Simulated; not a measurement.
# AlO2Cu, a composed functional: a self-consistent calculation at fixed positions

Program: an electronic-structure code (development build), plane waves with its own PAW datasets. The cell matches entry 1537362 of the Crystallography Open Database, at 1.044 times its volume per atom.

## Input

Lengths are in Å, energies in eV and positions fractional. Keys for the starting density, mixing and convergence are left out.

```yaml
crystal:
  lattice:
    - [0.0, -1.496797, 2.488572]
    - [0.705006, -1.320358, -2.488572]
    - [5.276055, 1.320358, 2.488572]
  atoms:
    - { symbol: Al, position: [0.5, 0.5, 0.5], spin: 0.0 }
    - { symbol: O, position: [0.88, 0.12, 0.36], spin: 0.0 }
    - { symbol: O, position: [0.12, 0.88, 0.64], spin: 0.0 }
    - { symbol: Cu, position: [0.0, 0.0, 0.0], spin: 1.0 }
kpoints:
  mp_grid: { grid: [4, 4, 2], shift: [0, 0, 0] }
magnetization:
  spin_polarized: true
scf:
  occupations: { method: fermi_dirac }
hamiltonian:
  pseudopotentials: { kind: paw }
  xc:
    exchange: pbe
    correlation: pbe
    exx: { coeff: 0.402, omega: 0.313 }
basis:
  ecutwfc: 420
```

## Result

The hybrid ran on the mesh above. Its free energy and density were then corrected to a 7×7×3 mesh, by adding the change that a PBE run showed between the two meshes.

- Free energy: -8298.8705 eV per cell, -2074.7176 eV per atom (its zero depends on the PAW datasets)
- Valence electrons: 34
- k-points at the start of the run: 14
- Spin: collinear, with every site's spin moment under 0.01 μB

Electrons near each atom are the smooth valence density's integral over a sphere (radii in Å: Al 1.40, O 0.95, Cu 1.40). The spheres may overlap, only waves up to 11 Å⁻¹ are summed, and the values aren't ionic charges.

| Atom | Electrons |
|---|---|
| Al 1 | 4.46 |
| O 2 | 5.92 |
| O 3 | 5.92 |
| Cu 4 | 18.36 |

Long-wave Fourier components of the smooth valence density, as its integral over the cell times exp(-iG·r), in electrons:

| h k l | d, Å | Re | Im |
|---|---|---|---|
| 0 0 1 | 5.741 | 8.40 | 0.00 |
| 0 0 2 | 2.871 | 13.1 | 0.00 |
| 1 -1 1 | 2.489 | 18.9 | 0.00 |
| 0 1 0 | 2.489 | 18.9 | 0.00 |
| 1 0 0 | 2.489 | 18.9 | 0.00 |
| 1 0 1 | 2.414 | 13.7 | 0.00 |
| 0 1 -1 | 2.414 | 13.7 | 0.00 |
| 1 -1 0 | 2.414 | 13.7 | 0.00 |
| 1 0 -1 | 2.172 | 5.43 | 0.00 |
| 0 1 1 | 2.172 | 5.43 | 0.00 |
| 1 -1 2 | 2.172 | 5.43 | 0.00 |
| 1 0 2 | 2.031 | 6.64 | 0.00 |
| 1 -1 -1 | 2.031 | 6.64 | 0.00 |
| 0 1 -2 | 2.031 | 6.64 | 0.00 |

This state isn't known to be the ground state.
